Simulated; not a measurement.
# Si2V6, PBE: a self-consistent calculation at fixed positions

Program: an electronic-structure code (development build), plane waves with its own PAW datasets. The cell matches entry 1541093 of the Crystallography Open Database, at 0.977 times its volume per atom.

## Input

Lengths are in Å, energies in eV and positions fractional. Keys for the starting density, mixing and convergence are left out.

```yaml
crystal:
  lattice:
    - [4.689091, 0.0, 0.0]
    - [0.0, 4.689091, 0.0]
    - [0.0, 0.0, 4.689091]
  atoms:
    - { symbol: Si, position: [0.0, 0.0, 0.0] }
    - { symbol: Si, position: [0.5, 0.5, 0.5] }
    - { symbol: V, position: [0.25, 0.0, 0.5] }
    - { symbol: V, position: [0.5, 0.75, 0.0] }
    - { symbol: V, position: [0.75, 0.0, 0.5] }
    - { symbol: V, position: [0.5, 0.25, 0.0] }
    - { symbol: V, position: [0.0, 0.5, 0.75] }
    - { symbol: V, position: [0.0, 0.5, 0.25] }
kpoints:
  mp_grid: { grid: [4, 4, 4], shift: [0.0, 0.0, 0.0] }
magnetization:
  spin_polarized: false
scf:
  occupations: { method: fermi_dirac }
  lower_state_search: "off"
hamiltonian:
  pseudopotentials: { kind: paw }
  xc: pbe
basis:
  ecutwfc: 420
```

## Result

- Free energy: -18750.0265 eV per cell, -2343.7533 eV per atom (its zero depends on the PAW datasets)
- Energy extrapolated to zero smearing: -18749.8603 eV per cell
- Valence electrons: 86
- k-points at the start of the run: 10
- Spin: not polarised

Electrons near each atom are the smooth valence density's integral over a sphere (radii in Å: Si 1.40, V 1.40). The spheres may overlap, only waves up to 11 Å⁻¹ are summed, and the values aren't ionic charges.

| Atom | Electrons |
|---|---|
| Si 1 | 3.84 |
| Si 2 | 3.84 |
| V 3 | 12.63 |
| V 4 | 12.63 |
| V 5 | 12.63 |
| V 6 | 12.63 |
| V 7 | 12.63 |
| V 8 | 12.63 |

Long-wave Fourier components of the smooth valence density, as its integral over the cell times exp(-iG·r), in electrons:

| h k l | d, Å | Re | Im |
|---|---|---|---|
| 0 1 1 | 3.316 | -15.1 | 0.00 |
| 0 1 -1 | 3.316 | -15.1 | 0.00 |
| 1 0 1 | 3.316 | -15.1 | 0.00 |
| 1 0 -1 | 3.316 | -15.1 | 0.00 |
| 1 1 0 | 3.316 | -15.1 | 0.00 |
| 1 -1 0 | 3.316 | -15.1 | 0.00 |
| 0 0 2 | 2.345 | 14.3 | 0.00 |
| 0 2 0 | 2.345 | 14.3 | 0.00 |
| 2 0 0 | 2.345 | 14.3 | 0.00 |
| 0 1 2 | 2.097 | 23.9 | 0.00 |
| 0 1 -2 | 2.097 | 23.9 | 0.00 |
| 0 2 1 | 2.097 | -23.9 | 0.00 |
| 0 2 -1 | 2.097 | -23.9 | 0.00 |
| 1 0 2 | 2.097 | -23.9 | 0.00 |

This state isn't known to be the ground state.
